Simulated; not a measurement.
# Te3La2, a composed functional: a self-consistent calculation at fixed positions

Program: an electronic-structure code (development build), plane waves with its own PAW datasets. The cell is a crystal's, with a point defect. It was generated, and needn't be a real material.

## Input

Lengths are in Å, energies in eV and positions fractional. Keys for the starting density, mixing and convergence are left out.

```yaml
crystal:
  lattice:
    - [4.395679, -0.065482, 0.028074]
    - [-0.065482, 4.540526, 0.035587]
    - [0.056542, 0.071673, 9.03552]
  atoms:
    - { symbol: Te, position: [0.391184, 0.472416, 0.001421] }
    - { symbol: Te, position: [0.469976, 0.012955, 0.592899] }
    - { symbol: Te, position: [0.035706, 0.586209, 0.386765] }
    - { symbol: La, position: [0.616721, 0.973397, 0.2579] }
    - { symbol: La, position: [0.038079, 0.50114, 0.758033] }
kpoints:
  mp_grid: { grid: [3, 3, 1], shift: [0, 0, 0] }
magnetization:
  spin_polarized: false
scf:
  occupations: { method: fermi_dirac }
hamiltonian:
  pseudopotentials: { kind: paw }
  xc:
    exchange: pbe
    correlation: pbe
    exx: { coeff: 0.131, omega: 0.109 }
basis:
  ecutwfc: 420
```

## Result

The hybrid ran on the mesh above. Its free energy and density were then corrected to a 4×4×2 mesh, by adding the change that a PBE run showed between the two meshes.

- Free energy: -33458.1074 eV per cell, -6691.6215 eV per atom (its zero depends on the PAW datasets)
- Valence electrons: 70
- k-points at the start of the run: 5
- Spin: not polarised

Electrons near each atom are the smooth valence density's integral over a sphere (radii in Å: Te 1.40, La 1.40). The spheres may overlap, only waves up to 11 Å⁻¹ are summed, and the values aren't ionic charges.

| Atom | Electrons |
|---|---|
| Te 1 | 14.29 |
| Te 2 | 14.18 |
| Te 3 | 14.26 |
| La 4 | 8.18 |
| La 5 | 8.19 |

Long-wave Fourier components of the smooth valence density, as its integral over the cell times exp(-iG·r), in electrons:

| h k l | d, Å | Re | Im |
|---|---|---|---|
| 0 0 1 | 9.034 | -8.92 | -1.65 |
| 0 1 0 | 4.539 | -10.8 | 4.44 |
| 0 0 2 | 4.517 | 5.95 | 1.99 |
| 1 0 0 | 4.394 | -8.27 | -10.0 |
| 0 1 1 | 4.082 | -8.98 | -4.58 |
| 0 1 -1 | 4.030 | -19.8 | -7.24 |
| 1 0 1 | 3.972 | -2.85 | -7.65 |
| 1 0 -1 | 3.931 | -12.3 | -0.16 |
| 0 1 2 | 3.228 | -13.2 | -19.6 |
| 1 -1 0 | 3.204 | -17.5 | 3.56 |
| 0 1 -2 | 3.176 | -1.10 | 15.2 |
| 1 0 2 | 3.170 | -10.8 | 9.40 |
| 1 0 -2 | 3.129 | -11.1 | -27.5 |
| 1 1 0 | 3.111 | -18.1 | 16.4 |

This state isn't known to be the ground state.
